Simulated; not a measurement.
# Ba2CaWO6, HSE06: a self-consistent calculation at fixed positions

Program: an electronic-structure code (development build), plane waves with its own PAW datasets. The cell is strained, with displaced atoms. It was generated, and needn't be a real material.

## Input

Lengths are in Å, energies in eV and positions fractional. Keys for the starting density, mixing and convergence are left out.

```yaml
crystal:
  lattice:
    - [0.008093, 5.995313, -0.010667]
    - [6.002178, 0.008093, -0.010617]
    - [3.012647, 3.00925, -4.266052]
  atoms:
    - { symbol: Ba, position: [0.783874, 0.30956, 0.440424] }
    - { symbol: Ba, position: [0.268094, 0.714581, 0.512967] }
    - { symbol: Ca, position: [0.968769, 0.016884, 0.997762] }
    - { symbol: W, position: [0.50972, 0.506549, 0.981399] }
    - { symbol: O, position: [0.330215, 0.275037, 0.434971] }
    - { symbol: O, position: [0.709861, 0.745216, 0.516584] }
    - { symbol: O, position: [0.271345, 0.257108, 0.991671] }
    - { symbol: O, position: [0.216455, 0.728541, 0.024485] }
    - { symbol: O, position: [0.744147, 0.737131, 0.965043] }
    - { symbol: O, position: [0.762321, 0.273346, 0.021219] }
kpoints:
  mp_grid: { grid: [2, 2, 3], shift: [0, 0, 0] }
magnetization:
  spin_polarized: false
scf:
  occupations: { method: fermi_dirac }
hamiltonian:
  pseudopotentials: { kind: paw }
  xc: hse06
basis:
  ecutwfc: 420
```

## Result

The hybrid ran on the mesh above. Its free energy and density were then corrected to a 4×4×4 mesh, by adding the change that a PBE run showed between the two meshes.

- Free energy: -27526.1680 eV per cell, -2752.6168 eV per atom (its zero depends on the PAW datasets)
- Valence electrons: 80
- k-points at the start of the run: 8
- Spin: not polarised

Electrons near each atom are the smooth valence density's integral over a sphere (radii in Å: Ba 1.40, Ca 1.40, W 1.40, O 0.95). The spheres may overlap, only waves up to 11 Å⁻¹ are summed, and the values aren't ionic charges.

| Atom | Electrons |
|---|---|
| Ba 1 | 7.38 |
| Ba 2 | 7.35 |
| Ca 3 | 8.96 |
| W 4 | 12.71 |
| O 5 | 5.72 |
| O 6 | 5.73 |
| O 7 | 5.68 |
| O 8 | 5.65 |
| O 9 | 5.75 |
| O 10 | 5.75 |

Long-wave Fourier components of the smooth valence density, as the integral over the cell of the density times exp(-iG·r), in electrons:

| h k l | d, Å | Re | Im |
|---|---|---|---|
| 0 1 1 | 4.913 | -6.56 | -1.58 |
| 1 0 1 | 4.910 | 0.48 | 0.66 |
| 0 1 0 | 4.897 | -9.65 | -0.07 |
| 1 0 0 | 4.893 | -5.53 | 2.61 |
| 0 0 1 | 4.255 | 16.8 | -2.06 |
| 1 1 1 | 4.247 | 16.0 | -0.45 |
| 1 -1 0 | 4.236 | 15.7 | 0.73 |
| 1 1 2 | 3.014 | 10.6 | -3.18 |
| 1 -1 1 | 3.002 | 9.31 | 3.27 |
| 1 -1 -1 | 3.002 | 11.4 | -3.07 |
| 0 2 1 | 3.001 | 10.6 | -0.84 |
| 1 1 0 | 2.999 | 10.7 | 0.62 |
| 2 0 1 | 2.998 | 9.25 | -0.04 |
| 0 1 2 | 2.568 | 0.51 | -0.81 |

This state isn't known to be the ground state.
